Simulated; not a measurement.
# Ga4O8H4, PBE: a self-consistent calculation at fixed positions

Program: an electronic-structure code (development build), plane waves with its own PAW datasets. The cell is disordered. It was generated, and needn't be a real material.

## Input

Lengths are in Å, energies in eV and positions fractional. Keys for the starting density, mixing and convergence are left out.

```yaml
crystal:
  lattice:
    - [5.726489, 0.76725, -0.72792]
    - [-0.320245, 5.38051, -1.184472]
    - [-0.490936, -0.083801, 4.684498]
  atoms:
    - { symbol: Ga, position: [0.243179, 0.288449, 0.837086] }
    - { symbol: Ga, position: [0.984621, 0.595021, 0.18254] }
    - { symbol: Ga, position: [0.958792, 0.845504, 0.734532] }
    - { symbol: Ga, position: [0.183492, 0.0691, 0.2722] }
    - { symbol: O, position: [0.378089, 0.688212, 0.299271] }
    - { symbol: O, position: [0.846138, 0.289128, 0.571644] }
    - { symbol: O, position: [0.637449, 0.130064, 0.723734] }
    - { symbol: O, position: [0.690265, 0.571545, 0.430174] }
    - { symbol: O, position: [0.544082, 0.054155, 0.133117] }
    - { symbol: O, position: [0.63997, 0.745595, 0.906982] }
    - { symbol: O, position: [0.620949, 0.422191, 0.021777] }
    - { symbol: O, position: [0.484734, 0.473758, 0.633322] }
    - { symbol: H, position: [0.556215, 0.842739, 0.592621] }
    - { symbol: H, position: [0.775972, 0.006147, 0.390202] }
    - { symbol: H, position: [0.833946, 0.23414, 0.202962] }
    - { symbol: H, position: [0.358858, 0.390864, 0.285782] }
kpoints:
  mp_grid: { grid: [3, 4, 4], shift: [0.5, 0.0, 0.0] }
magnetization:
  spin_polarized: false
scf:
  occupations: { method: fermi_dirac }
  lower_state_search: "off"
hamiltonian:
  pseudopotentials: { kind: paw }
  xc: pbe
basis:
  ecutwfc: 420
```

## Result

- Free energy: -19701.6571 eV per cell, -1231.3536 eV per atom (its zero depends on the PAW datasets)
- Energy extrapolated to zero smearing: -19701.5384 eV per cell
- Valence electrons: 104
- k-points at the start of the run: 26
- Spin: not polarised

Electrons near each atom are the smooth valence density's integral over a sphere (radii in Å: Ga 1.40, O 0.95, H 0.66). The spheres may overlap, only waves up to 11 Å⁻¹ are summed, and the values aren't ionic charges.

| Atom | Electrons |
|---|---|
| Ga 1 | 11.91 |
| Ga 2 | 11.93 |
| Ga 3 | 11.93 |
| Ga 4 | 11.95 |
| O 5 | 5.44 |
| O 6 | 5.39 |
| O 7 | 5.38 |
| O 8 | 5.40 |
| O 9 | 5.36 |
| O 10 | 5.36 |
| O 11 | 5.37 |
| O 12 | 5.37 |
| H 13 | 0.46 |
| H 14 | 0.48 |
| H 15 | 0.47 |
| H 16 | 0.52 |

Long-wave Fourier components of the smooth valence density, as the integral over the cell of the density times exp(-iG·r), in electrons:

| h k l | d, Å | Re | Im |
|---|---|---|---|
| 1 0 0 | 5.662 | 2.17 | 2.18 |
| 0 1 0 | 5.371 | -4.31 | -2.39 |
| 0 0 1 | 4.484 | 4.02 | 0.22 |
| 1 1 0 | 3.996 | -5.70 | 0.86 |
| 1 0 -1 | 3.950 | 7.18 | -1.33 |
| 0 1 -1 | 3.862 | -7.04 | -2.98 |
| 1 -1 0 | 3.804 | 14.7 | -13.9 |
| 1 1 -1 | 3.576 | 3.10 | 3.70 |
| 1 0 1 | 3.199 | -9.89 | -5.85 |
| 0 1 1 | 3.135 | 6.08 | 1.51 |
| 1 -1 1 | 2.907 | -6.87 | 13.4 |
| 1 -1 -1 | 2.895 | 7.28 | -17.6 |
| 2 0 0 | 2.831 | 3.26 | -8.81 |
| 0 2 0 | 2.686 | -1.34 | -7.92 |

This state isn't known to be the ground state.
